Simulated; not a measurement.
# Ge2Mg2Sc, HSE06: a self-consistent calculation at fixed positions

Program: an electronic-structure code (development build), plane waves with its own PAW datasets. The cell is a known structure type with other elements put in, then strained and with its atoms displaced. It was generated, and needn't be a real material.

## Input

Lengths are in Å, energies in eV and positions fractional. Keys for the starting density, mixing and convergence are left out.

```yaml
crystal:
  lattice:
    - [2.092204, 3.665026, -0.043772]
    - [-2.058907, 3.645802, 0.008659]
    - [-0.085571, -0.033086, 6.692345]
  atoms:
    - { symbol: Ge, position: [0.31919, 0.339851, 0.268884] }
    - { symbol: Ge, position: [0.65732, 0.655903, 0.726104] }
    - { symbol: Mg, position: [0.351387, 0.33134, 0.633877] }
    - { symbol: Mg, position: [0.67385, 0.666553, 0.360754] }
    - { symbol: Sc, position: [0.007979, 0.992961, 0.998831] }
kpoints:
  mp_grid: { grid: [3, 3, 2], shift: [0, 0, 0] }
magnetization:
  spin_polarized: false
scf:
  occupations: { method: fermi_dirac }
hamiltonian:
  pseudopotentials: { kind: paw }
  xc: hse06
basis:
  ecutwfc: 420
```

## Result

The hybrid ran on the mesh above. Its free energy and density were then corrected to a 5×5×3 mesh, by adding the change that a PBE run showed between the two meshes.

- Free energy: -14576.4920 eV per cell, -2915.2984 eV per atom (its zero depends on the PAW datasets)
- Valence electrons: 59
- k-points at the start of the run: 10
- Spin: not polarised

Electrons near each atom are the smooth valence density's integral over a sphere (radii in Å: Ge 1.40, Mg 1.40, Sc 1.40). The spheres may overlap, only waves up to 11 Å⁻¹ are summed, and the values aren't ionic charges.

| Atom | Electrons |
|---|---|
| Ge 1 | 13.22 |
| Ge 2 | 13.21 |
| Mg 3 | 9.39 |
| Mg 4 | 9.39 |
| Sc 5 | 9.23 |

Long-wave Fourier components of the smooth valence density, as its integral over the cell times exp(-iG·r), in electrons:

| h k l | d, Å | Re | Im |
|---|---|---|---|
| 0 0 1 | 6.691 | -5.85 | -0.19 |
| 1 1 0 | 3.655 | -10.1 | -0.39 |
| 1 0 0 | 3.623 | -11.4 | -0.50 |
| 0 1 0 | 3.595 | -12.2 | 0.11 |
| 0 0 2 | 3.345 | -15.3 | -0.60 |
| 1 0 -1 | 3.222 | 21.1 | 1.15 |
| 1 1 -1 | 3.221 | 4.31 | -2.56 |
| 1 1 1 | 3.195 | 20.2 | 2.27 |
| 0 1 1 | 3.190 | 5.54 | 0.23 |
| 1 0 1 | 3.151 | 4.77 | -2.62 |
| 0 1 -1 | 3.144 | 19.6 | 0.24 |
| 1 0 -2 | 2.491 | 21.1 | -1.51 |
| 1 1 -2 | 2.480 | 6.56 | 1.65 |
| 0 1 2 | 2.470 | 7.78 | 0.47 |

This state isn't known to be the ground state.
